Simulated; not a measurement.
# PbMnO3, a composed functional: a self-consistent calculation at fixed positions

Program: an electronic-structure code (development build), plane waves with its own PAW datasets. The cell is a known structure type with other elements put in, at an estimated volume. It was generated, and needn't be a real material.

## Input

Lengths are in Å, energies in eV and positions fractional. Keys for the starting density, mixing and convergence are left out.

```yaml
crystal:
  lattice:
    - [3.90803553, 0.0, 0.0]
    - [0.0, 3.90803553, 0.0]
    - [0.0, 0.0, 3.90803553]
  atoms:
    - { symbol: Pb, position: [0.0, 0.0, 0.0] }
    - { symbol: Mn, position: [0.5, 0.5, 0.5] }
    - { symbol: O, position: [0.0, 0.5, 0.5] }
    - { symbol: O, position: [0.5, 0.0, 0.5] }
    - { symbol: O, position: [0.5, 0.5, 0.0] }
kpoints:
  mp_grid: { grid: [5, 5, 5], shift: [0.5, 0.5, 0.5] }
magnetization:
  spin_polarized: false
scf:
  occupations: { method: fermi_dirac }
  lower_state_search: "off"
hamiltonian:
  pseudopotentials: { kind: paw }
  xc: { exchange: b88, correlation: pbe }
basis:
  ecutwfc: 420
```

## Result

- Free energy: -17560.0084 eV per cell, -3512.0017 eV per atom (its zero depends on the PAW datasets)
- Energy extrapolated to zero smearing: -17559.9116 eV per cell
- Valence electrons: 47
- k-points at the start of the run: 10
- Spin: not polarised

Electrons near each atom are the smooth valence density's integral over a sphere (radii in Å: Pb 1.40, Mn 1.40, O 0.95). The spheres may overlap, only waves up to 11 Å⁻¹ are summed, and the values aren't ionic charges.

| Atom | Electrons |
|---|---|
| Pb 1 | 11.76 |
| Mn 2 | 15.38 |
| O 3 | 5.62 |
| O 4 | 5.62 |
| O 5 | 5.62 |

Long-wave Fourier components of the smooth valence density, as the integral over the cell of the density times exp(-iG·r), in electrons:

| h k l | d, Å | Re | Im |
|---|---|---|---|
| 0 0 1 | 3.908 | -7.47 | 0.00 |
| 0 1 0 | 3.908 | -7.47 | 0.00 |
| 1 0 0 | 3.908 | -7.47 | 0.00 |
| 0 1 1 | 2.763 | 12.3 | 0.00 |
| 0 1 -1 | 2.763 | 12.3 | 0.00 |
| 1 0 1 | 2.763 | 12.3 | 0.00 |
| 1 0 -1 | 2.763 | 12.3 | 0.00 |
| 1 1 0 | 2.763 | 12.3 | 0.00 |
| 1 -1 0 | 2.763 | 12.3 | 0.00 |
| 1 1 1 | 2.256 | 7.37 | 0.00 |
| 1 1 -1 | 2.256 | 7.37 | 0.00 |
| 1 -1 1 | 2.256 | 7.37 | 0.00 |
| 1 -1 -1 | 2.256 | 7.37 | 0.00 |
| 0 0 2 | 1.954 | 20.0 | 0.00 |

This state isn't known to be the ground state. Spin polarisation was switched off, and a magnetic state may lie much lower.
